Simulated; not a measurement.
# Pb2Sn4O7F, PBE: a self-consistent calculation at fixed positions

Program: an electronic-structure code (development build), plane waves with its own PAW datasets. The cell is a crystal's, with a point defect. It was generated, and needn't be a real material.

## Input

Lengths are in Å, energies in eV and positions fractional. Keys for the starting density, mixing and convergence are left out.

```yaml
crystal:
  lattice:
    - [2.919774, 0.120124, 4.89666]
    - [-0.025225, 9.088866, 0.24138]
    - [-2.878534, 0.135971, 5.080075]
  atoms:
    - { symbol: Pb, position: [0.040597, 0.235309, 0.025164] }
    - { symbol: Pb, position: [0.90294, 0.741638, 0.028921] }
    - { symbol: Sn, position: [0.374888, 0.065795, 0.333048] }
    - { symbol: Sn, position: [0.58854, 0.9387, 0.749667] }
    - { symbol: Sn, position: [0.654684, 0.563975, 0.728627] }
    - { symbol: Sn, position: [0.349103, 0.447487, 0.365448] }
    - { symbol: O, position: [0.355165, 0.060479, 0.016169] }
    - { symbol: O, position: [0.33712, 0.452435, 0.993842] }
    - { symbol: O, position: [0.967255, 0.993894, 0.662852] }
    - { symbol: O, position: [0.008334, 0.515631, 0.666629] }
    - { symbol: O, position: [0.63306, 0.857935, 0.406853] }
    - { symbol: O, position: [0.65041, 0.568416, 0.377568] }
    - { symbol: O, position: [0.605275, 0.745081, 0.898288] }
    - { symbol: F, position: [0.350464, 0.245454, 0.474581] }
kpoints:
  mp_grid: { grid: [4, 2, 4], shift: [0.0, 0.5, 0.5] }
magnetization:
  spin_polarized: false
scf:
  occupations: { method: gaussian, width: 0.0134 }
  lower_state_search: "off"
hamiltonian:
  pseudopotentials: { kind: paw }
  xc: pbe
basis:
  ecutwfc: 420
```

## Result

- Free energy: -52681.4125 eV per cell, -3762.9580 eV per atom (its zero depends on the PAW datasets)
- Energy extrapolated to zero smearing: -52681.4119 eV per cell
- Valence electrons: 133
- k-points at the start of the run: 16
- Spin: not polarised

Electrons near each atom are the smooth valence density's integral over a sphere (radii in Å: Pb 1.40, Sn 1.40, O 0.95, F 0.96). The spheres may overlap, only waves up to 11 Å⁻¹ are summed, and the values aren't ionic charges.

| Atom | Electrons |
|---|---|
| Pb 1 | 11.84 |
| Pb 2 | 11.98 |
| Sn 3 | 12.77 |
| Sn 4 | 12.94 |
| Sn 5 | 12.95 |
| Sn 6 | 12.64 |
| O 7 | 5.85 |
| O 8 | 5.62 |
| O 9 | 5.58 |
| O 10 | 5.76 |
| O 11 | 5.60 |
| O 12 | 5.64 |
| O 13 | 5.86 |
| F 14 | 6.90 |

Long-wave Fourier components of the smooth valence density, as its integral over the cell times exp(-iG·r), in electrons:

| h k l | d, Å | Re | Im |
|---|---|---|---|
| 0 1 0 | 9.080 | -1.54 | 3.57 |
| 0 0 1 | 5.072 | 1.73 | 4.96 |
| 1 0 1 | 4.981 | -4.05 | 8.52 |
| 1 0 0 | 4.953 | -20.8 | 0.19 |
| 0 2 0 | 4.540 | 20.0 | -5.24 |
| 0 1 1 | 4.487 | -11.7 | 5.02 |
| 1 1 1 | 4.466 | 7.33 | -5.84 |
| 1 1 0 | 4.389 | -38.2 | -5.77 |
| 0 1 -1 | 4.371 | 18.1 | 5.14 |
| 1 -1 0 | 4.309 | 31.8 | 2.07 |
| 1 -1 1 | 4.274 | -9.86 | 0.82 |
| 1 2 1 | 3.446 | -28.8 | 1.26 |
| 0 2 1 | 3.436 | -23.6 | 5.66 |
| 1 2 0 | 3.384 | -19.7 | -9.01 |

This state isn't known to be the ground state.
